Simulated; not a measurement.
# CuBC4N5BiCa3, a composed functional: a self-consistent calculation at fixed positions

Program: an electronic-structure code (development build), plane waves with its own PAW datasets. The cell is a stack of two films. It was generated, and needn't be a real material.

## Input

Lengths are in Å, energies in eV and positions fractional. Keys for the starting density, mixing and convergence are left out.

```yaml
crystal:
  lattice:
    - [5.410556, 0.010156, 0.036235]
    - [0.010156, 5.18094, 0.062169]
    - [0.077268, 0.13257, 10.903414]
  atoms:
    - { symbol: Cu, position: [0.303473, 0.31497, 0.319146] }
    - { symbol: B, position: [0.802527, 0.807251, 0.046565] }
    - { symbol: C, position: [0.972758, 0.64626, 0.139504] }
    - { symbol: C, position: [0.632493, 0.979887, 0.137857] }
    - { symbol: C, position: [0.969966, 0.984245, 0.501967] }
    - { symbol: C, position: [0.635334, 0.644604, 0.499764] }
    - { symbol: "N", position: [0.092518, 0.524749, 0.201384] }
    - { symbol: "N", position: [0.511763, 0.101291, 0.206006] }
    - { symbol: "N", position: [0.090949, 0.109168, 0.434378] }
    - { symbol: "N", position: [0.513334, 0.52035, 0.436864] }
    - { symbol: "N", position: [0.654414, 0.621715, 0.654032] }
    - { symbol: Bi, position: [0.152508, 0.119142, 0.851986] }
    - { symbol: Ca, position: [0.153766, 0.619086, 0.65896] }
    - { symbol: Ca, position: [0.661358, 0.121632, 0.656744] }
    - { symbol: Ca, position: [0.653069, 0.614135, 0.857022] }
kpoints:
  mp_grid: { grid: [4, 4, 2], shift: [0.0, 0.5, 0.5] }
magnetization:
  spin_polarized: false
scf:
  occupations: { method: gaussian, width: 0.1391 }
  lower_state_search: "off"
hamiltonian:
  pseudopotentials: { kind: paw }
  xc: { exchange: r2scan, correlation: pbe }
basis:
  ecutwfc: 500
```

## Result

- Free energy: -27590.5064 eV per cell, -1839.3671 eV per atom (its zero depends on the PAW datasets)
- Energy extrapolated to zero smearing: -27590.5064 eV per cell
- Valence electrons: 108
- k-points at the start of the run: 16
- Spin: not polarised

Electrons near each atom are the smooth valence density's integral over a sphere (radii in Å: Cu 1.40, B 1.15, C 1.06, N 1.02, Bi 1.40, Ca 1.40). The spheres may overlap, only waves up to 11 Å⁻¹ are summed, and the values aren't ionic charges.

| Atom | Electrons |
|---|---|
| Cu 1 | 18.77 |
| B 2 | 3.03 |
| C 3 | 4.88 |
| C 4 | 4.64 |
| C 5 | 4.61 |
| C 6 | 4.60 |
| N 7 | 5.44 |
| N 8 | 5.31 |
| N 9 | 5.33 |
| N 10 | 5.35 |
| N 11 | 4.78 |
| Bi 12 | 12.88 |
| Ca 13 | 8.34 |
| Ca 14 | 8.41 |
| Ca 15 | 8.52 |

Long-wave Fourier components of the smooth valence density, as its integral over the cell times exp(-iG·r), in electrons:

| h k l | d, Å | Re | Im |
|---|---|---|---|
| 0 0 1 | 10.900 | -12.5 | 1.77 |
| 0 0 2 | 5.450 | -18.5 | 7.56 |
| 1 0 0 | 5.410 | -3.85 | -11.6 |
| 0 1 0 | 5.180 | -5.54 | -11.8 |
| 1 0 1 | 4.873 | -9.23 | 9.96 |
| 1 0 -1 | 4.820 | 20.5 | -0.61 |
| 0 1 1 | 4.723 | -7.21 | 11.5 |
| 0 1 -1 | 4.635 | 20.8 | 0.15 |
| 1 0 2 | 3.866 | 25.7 | 12.0 |
| 1 0 -2 | 3.813 | -16.3 | 15.5 |
| 0 1 2 | 3.801 | 25.5 | 11.5 |
| 1 1 0 | 3.748 | -16.3 | 6.91 |
| 1 -1 0 | 3.735 | 28.4 | 0.17 |
| 0 1 -2 | 3.710 | -13.9 | 14.3 |

This state isn't known to be the ground state.
